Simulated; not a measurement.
# Pt2Sn2, r2SCAN with spin-orbit coupling: a self-consistent calculation at fixed positions

Program: an electronic-structure code (development build), plane waves with its own PAW datasets. The cell is a known structure type with other elements put in, at an estimated volume. It was generated, and needn't be a real material.

## Input

Lengths are in Å, energies in eV and positions fractional. Keys for the starting density, mixing and convergence are left out.

```yaml
crystal:
  lattice:
    - [2.336204, 4.046424, 0.0]
    - [-2.336204, 4.046424, 0.0]
    - [0.0, 0.0, 5.007802]
  atoms:
    - { symbol: Pt, position: [0.0, 0.0, 0.0] }
    - { symbol: Pt, position: [0.0, 0.0, 0.5] }
    - { symbol: Sn, position: [0.3333, 0.3334, 0.25] }
    - { symbol: Sn, position: [0.6666, 0.6667, 0.75] }
kpoints:
  mp_grid: { grid: [5, 5, 4], shift: [0.0, 0.0, 0.5] }
magnetization:
  noncollinear: true
  spin_orbit: true
scf:
  occupations: { method: fermi_dirac, width: 0.0132 }
hamiltonian:
  pseudopotentials: { kind: paw_fr }
  xc: r2scan
basis:
  ecutwfc: 500
```

## Result

- Free energy: -37081.2171 eV per cell, -9270.3043 eV per atom (its zero depends on the PAW datasets)
- Energy extrapolated to zero smearing: -37081.2159 eV per cell
- Valence electrons: 64
- k-points at the start of the run: 18
- Spin: spinor wavefunctions, with every site's spin moment under 0.01 μB

Electrons near each atom are the smooth valence density's integral over a sphere (radii in Å: Pt 1.40, Sn 1.40). The spheres may overlap, only waves up to 11 Å⁻¹ are summed, and the values aren't ionic charges.

| Atom | Electrons |
|---|---|
| Pt 1 | 17.08 |
| Pt 2 | 17.08 |
| Sn 3 | 12.06 |
| Sn 4 | 12.06 |

Long-wave Fourier components of the smooth valence density, as its integral over the cell times exp(-iG·r), in electrons:

| h k l | d, Å | Re | Im |
|---|---|---|---|
| 0 1 0 | 4.046 | 17.0 | 0.00 |
| 1 0 0 | 4.046 | 17.0 | 0.00 |
| 1 1 0 | 4.046 | 17.0 | 0.00 |
| 0 1 1 | 3.147 | -14.6 | 0.00 |
| 0 1 -1 | 3.147 | 14.6 | 0.00 |
| 1 0 1 | 3.147 | -14.6 | 0.00 |
| 1 0 -1 | 3.147 | 14.6 | 0.00 |
| 1 1 1 | 3.147 | 14.6 | 0.00 |
| 1 1 -1 | 3.147 | -14.6 | 0.00 |
| 0 0 2 | 2.504 | 4.07 | 0.00 |
| 1 -1 0 | 2.336 | 28.8 | 0.01 |
| 1 2 0 | 2.336 | 28.8 | 0.00 |
| 2 1 0 | 2.336 | 28.8 | 0.00 |
| 0 1 2 | 2.129 | 19.8 | 0.00 |

This state isn't known to be the ground state.
